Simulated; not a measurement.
# SnSe, PBE: a self-consistent calculation at fixed positions

Program: an electronic-structure code (development build), plane waves with its own PAW datasets. The cell matches entry 9008725 of the Crystallography Open Database, at 1.023 times its volume per atom.

## Input

Lengths are in Å, energies in eV and positions fractional. Keys for the starting density, mixing and convergence are left out.

```yaml
crystal:
  lattice:
    - [0.0, 3.033135, 3.033135]
    - [3.033135, 0.0, 3.033135]
    - [3.033135, 3.033135, 0.0]
  atoms:
    - { symbol: Sn, position: [0.0, 0.0, 0.0] }
    - { symbol: Se, position: [0.5, 0.5, 0.5] }
kpoints:
  mp_grid: { grid: [5, 5, 5], shift: [0.0, 0.0, 0.0] }
magnetization:
  spin_polarized: false
scf:
  occupations: { method: fermi_dirac, width: 0.0107 }
  lower_state_search: "off"
hamiltonian:
  pseudopotentials: { kind: paw }
  xc: pbe
basis:
  ecutwfc: 420
```

## Result

- Free energy: -11494.1877 eV per cell, -5747.0938 eV per atom (its zero depends on the PAW datasets)
- Energy extrapolated to zero smearing: -11494.1877 eV per cell
- Valence electrons: 30
- k-points at the start of the run: 10
- Spin: not polarised

Electrons near each atom are the smooth valence density's integral over a sphere (radii in Å: Sn 1.40, Se 1.40). The spheres may overlap, only waves up to 11 Å⁻¹ are summed, and the values aren't ionic charges.

| Atom | Electrons |
|---|---|
| Sn 1 | 11.99 |
| Se 2 | 14.92 |

Long-wave Fourier components of the smooth valence density, as its integral over the cell times exp(-iG·r), in electrons:

| h k l | d, Å | Re | Im |
|---|---|---|---|
| 0 0 1 | 3.502 | -2.82 | 0.00 |
| 0 1 0 | 3.502 | -2.82 | 0.00 |
| 1 0 0 | 3.502 | -2.82 | 0.00 |
| 1 1 1 | 3.502 | -2.82 | 0.00 |
| 0 1 1 | 3.033 | 19.1 | 0.00 |
| 1 0 1 | 3.033 | 19.1 | 0.00 |
| 1 1 0 | 3.033 | 19.1 | 0.00 |
| 0 1 -1 | 2.145 | 14.0 | 0.00 |
| 1 0 -1 | 2.145 | 14.0 | 0.00 |
| 1 1 2 | 2.145 | 14.0 | 0.00 |
| 1 2 1 | 2.145 | 14.0 | 0.00 |
| 1 -1 0 | 2.145 | 14.0 | 0.00 |
| 2 1 1 | 2.145 | 14.0 | 0.00 |
| 0 1 2 | 1.829 | -2.42 | 0.00 |

This state isn't known to be the ground state.
